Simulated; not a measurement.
# Se4SnCdCu2, a composed functional: a self-consistent calculation at fixed positions

Program: an electronic-structure code (development build), plane waves with its own PAW datasets. The cell is strained, with displaced atoms. It was generated, and needn't be a real material.

## Input

Lengths are in Å, energies in eV and positions fractional. Keys for the starting density, mixing and convergence are left out.

```yaml
crystal:
  lattice:
    - [0.010202, 5.897549, 0.014968]
    - [5.653658, 0.010202, -0.060052]
    - [2.890626, 2.939245, -5.267338]
  atoms:
    - { symbol: Se, position: [0.393337, 0.401499, 0.712525] }
    - { symbol: Se, position: [0.613805, 0.130561, 0.265451] }
    - { symbol: Se, position: [0.882733, 0.879926, 0.725296] }
    - { symbol: Se, position: [0.12496, 0.600107, 0.26334] }
    - { symbol: Sn, position: [0.482549, 0.522751, 0.988752] }
    - { symbol: Cd, position: [0.963444, 0.010014, 0.014016] }
    - { symbol: Cu, position: [0.748039, 0.248123, 0.470064] }
    - { symbol: Cu, position: [0.224681, 0.721832, 0.512582] }
kpoints:
  mp_grid: { grid: [4, 4, 4], shift: [0.0, 0.5, 0.5] }
magnetization:
  spin_polarized: false
scf:
  occupations: { method: fermi_dirac }
  lower_state_search: "off"
hamiltonian:
  pseudopotentials: { kind: paw }
  xc: { exchange: r2scan, correlation: pbe }
basis:
  ecutwfc: 500
```

## Result

- Free energy: -49480.5240 eV per cell, -6185.0655 eV per atom (its zero depends on the PAW datasets)
- Energy extrapolated to zero smearing: -49480.5238 eV per cell
- Valence electrons: 136
- k-points at the start of the run: 32
- Spin: not polarised

Electrons near each atom are the smooth valence density's integral over a sphere (radii in Å: Se 1.40, Sn 1.40, Cd 1.40, Cu 1.40). The spheres may overlap, only waves up to 11 Å⁻¹ are summed, and the values aren't ionic charges.

| Atom | Electrons |
|---|---|
| Se 1 | 15.31 |
| Se 2 | 15.46 |
| Se 3 | 15.31 |
| Se 4 | 15.39 |
| Sn 5 | 12.48 |
| Cd 6 | 18.88 |
| Cu 7 | 18.85 |
| Cu 8 | 18.78 |

Long-wave Fourier components of the smooth valence density, as its integral over the cell times exp(-iG·r), in electrons:

| h k l | d, Å | Re | Im |
|---|---|---|---|
| 0 0 1 | 5.244 | -13.7 | -3.01 |
| 1 0 0 | 5.152 | 6.83 | 2.90 |
| 1 0 1 | 5.129 | 7.64 | 1.45 |
| 0 1 1 | 5.022 | 1.64 | -0.58 |
| 0 1 0 | 4.931 | 0.32 | -0.31 |
| 1 1 1 | 4.088 | -6.06 | -6.22 |
| 1 -1 0 | 4.073 | -7.70 | 8.40 |
| 1 -1 -1 | 3.248 | 48.9 | -40.4 |
| 1 1 2 | 3.243 | 54.3 | -35.8 |
| 1 1 0 | 3.205 | 53.4 | 52.3 |
| 1 -1 1 | 3.187 | 49.2 | 51.3 |
| 1 0 -1 | 3.014 | 0.89 | 3.93 |
| 0 1 2 | 3.003 | 12.0 | -0.48 |
| 1 0 2 | 3.000 | -0.41 | -1.63 |

This state isn't known to be the ground state.
